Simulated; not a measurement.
# Li4Mo4, LDA with spin-orbit coupling: a self-consistent calculation at fixed positions

Program: an electronic-structure code (development build), plane waves with its own PAW datasets. The cell is a known structure type with other elements put in, at an estimated volume. It was generated, and needn't be a real material.

## Input

Lengths are in Å, energies in eV and positions fractional. Keys for the starting density, mixing and convergence are left out.

```yaml
crystal:
  lattice:
    - [3.028782, 3.028782, 6.057564]
    - [6.057564, 3.028782, 3.028782]
    - [3.028782, 6.057564, 3.028782]
  atoms:
    - { symbol: Li, position: [0.25, 0.25, 0.25] }
    - { symbol: Li, position: [0.75, 0.75, 0.75] }
    - { symbol: Li, position: [0.375, 0.375, 0.375] }
    - { symbol: Li, position: [0.875, 0.875, 0.875] }
    - { symbol: Mo, position: [0.0, 0.0, 0.0], spin: 2, spin_axis: [0.40825, 0.8165, 0.40825] }
    - { symbol: Mo, position: [0.5, 0.5, 0.5], spin: 2, spin_axis: [0.40825, 0.8165, 0.40825] }
    - { symbol: Mo, position: [0.125, 0.125, 0.125], spin: 2, spin_axis: [0.40825, 0.8165, 0.40825] }
    - { symbol: Mo, position: [0.625, 0.625, 0.625], spin: 2, spin_axis: [0.40825, 0.8165, 0.40825] }
kpoints:
  mp_grid: { grid: [5, 5, 5], shift: [0.5, 0.5, 0.5] }
magnetization:
  noncollinear: true
  spin_orbit: true
scf:
  occupations: { method: fermi_dirac, width: 0.0203 }
hamiltonian:
  pseudopotentials: { kind: paw_fr }
  xc: lda
basis:
  ecutwfc: 420
```

## Result

- Free energy: -20177.8417 eV per cell, -2522.2302 eV per atom (its zero depends on the PAW datasets)
- Energy extrapolated to zero smearing: -20177.8361 eV per cell
- Valence electrons: 68
- k-points at the start of the run: 39
- Spin: spinor wavefunctions, with every site's spin moment under 0.01 μB

Electrons near each atom are the smooth valence density's integral over a sphere (radii in Å: Li 1.40, Mo 1.40). The spheres may overlap, only waves up to 11 Å⁻¹ are summed, and the values aren't ionic charges.

| Atom | Electrons |
|---|---|
| Li 1 | 3.23 |
| Li 2 | 3.23 |
| Li 3 | 3.23 |
| Li 4 | 3.23 |
| Mo 5 | 12.84 |
| Mo 6 | 12.84 |
| Mo 7 | 12.84 |
| Mo 8 | 12.84 |

Long-wave Fourier components of the smooth valence density, as its integral over the cell times exp(-iG·r), in electrons:

| h k l | d, Å | Re | Im |
|---|---|---|---|
| 1 0 1 | 3.497 | 13.7 | -13.7 |
| 1 1 0 | 3.497 | 13.7 | -13.7 |
| 2 2 2 | 3.497 | 13.7 | 13.7 |
| 0 1 1 | 3.497 | 13.7 | -13.7 |
| 0 1 -1 | 2.142 | 25.8 | 0.00 |
| 1 0 -1 | 2.142 | 25.8 | 0.00 |
| 1 -1 0 | 2.142 | 25.8 | 0.00 |
| 2 3 3 | 2.142 | 25.8 | 0.00 |
| 3 2 3 | 2.142 | 25.8 | 0.00 |
| 3 3 2 | 2.142 | 25.8 | 0.00 |
| 2 3 1 | 1.826 | 4.37 | 4.37 |
| 4 3 3 | 1.826 | 4.37 | -4.37 |
| 0 0 2 | 1.826 | 4.37 | -4.37 |
| 0 2 0 | 1.826 | 4.37 | -4.37 |

This state isn't known to be the ground state.
